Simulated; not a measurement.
# Tb2Mn6, PBE: a self-consistent calculation at fixed positions

Program: an electronic-structure code (development build), plane waves with its own PAW datasets. The cell is a known structure type with other elements put in, at an estimated volume. It was generated, and needn't be a real material.

## Input

Lengths are in Å, energies in eV and positions fractional. Keys for the starting density, mixing and convergence are left out.

```yaml
crystal:
  lattice:
    - [4.03644685, 4.03644685, 0.0]
    - [0.0, 4.03644685, 4.03644685]
    - [4.03644685, 0.0, 4.03644685]
  atoms:
    - { symbol: Tb, position: [0.0, 0.0, 0.0], spin: 6.0 }
    - { symbol: Tb, position: [0.5, 0.5, 0.5], spin: 6.0 }
    - { symbol: Mn, position: [0.0, 0.5, 0.0], spin: 4.5 }
    - { symbol: Mn, position: [0.5, 0.0, 0.5], spin: 4.5 }
    - { symbol: Mn, position: [0.0, 0.0, 0.5], spin: 4.5 }
    - { symbol: Mn, position: [0.5, 0.5, 0.0], spin: 4.5 }
    - { symbol: Mn, position: [0.0, 0.5, 0.5], spin: 4.5 }
    - { symbol: Mn, position: [0.5, 0.0, 0.0], spin: 4.5 }
kpoints:
  mp_grid: { grid: [4, 4, 4], shift: [0.0, 0.0, 0.0] }
magnetization:
  spin_polarized: true
scf:
  occupations: { method: cold, width: 0.1452 }
hamiltonian:
  pseudopotentials: { kind: paw }
  xc: pbe
basis:
  ecutwfc: 420
```

## Result

- Free energy: -43277.6648 eV per cell, -5409.7081 eV per atom (its zero depends on the PAW datasets)
- Energy extrapolated to zero smearing: -43277.6566 eV per cell
- Valence electrons: 128
- k-points at the start of the run: 8
- Spin: collinear
- Total spin moment of the cell: about 31.4 μB

Electrons near each atom are the smooth valence density's integral over a sphere (radii in Å: Tb 1.40, Mn 1.40). The spheres may overlap, only waves up to 11 Å⁻¹ are summed, and the values aren't ionic charges. The spin moments are the program's own, from other spheres that don't overlap.

| Atom | Electrons | Spin moment, μB |
|---|---|---|
| Tb 1 | 17.06 | 5.91 |
| Tb 2 | 17.06 | 5.91 |
| Mn 3 | 14.35 | 3.21 |
| Mn 4 | 14.35 | 3.21 |
| Mn 5 | 14.35 | 3.21 |
| Mn 6 | 14.35 | 3.21 |
| Mn 7 | 14.35 | 3.21 |
| Mn 8 | 14.35 | 3.21 |

Long-wave Fourier components of the smooth valence density, as its integral over the cell times exp(-iG·r), in electrons:

| h k l | d, Å | Re | Im |
|---|---|---|---|
| 0 1 1 | 4.036 | 3.85 | 0.00 |
| 1 0 1 | 4.036 | 3.85 | 0.00 |
| 1 1 0 | 4.036 | 3.85 | 0.00 |
| 0 1 -1 | 2.854 | 1.97 | 0.00 |
| 1 0 -1 | 2.854 | 1.97 | 0.00 |
| 1 1 2 | 2.854 | 1.97 | 0.00 |
| 1 -1 0 | 2.854 | 1.97 | 0.00 |
| 1 2 1 | 2.854 | 1.97 | 0.00 |
| 2 1 1 | 2.854 | 1.97 | 0.00 |
| 0 0 2 | 2.330 | 69.8 | 0.00 |
| 0 2 0 | 2.330 | 69.8 | 0.00 |
| 2 0 0 | 2.330 | 69.8 | 0.00 |
| 2 2 2 | 2.330 | 69.8 | 0.00 |
| 0 2 2 | 2.018 | 60.6 | 0.00 |

This state isn't known to be the ground state. An open f shell has many self-consistent states, and a run often ends in a higher one.
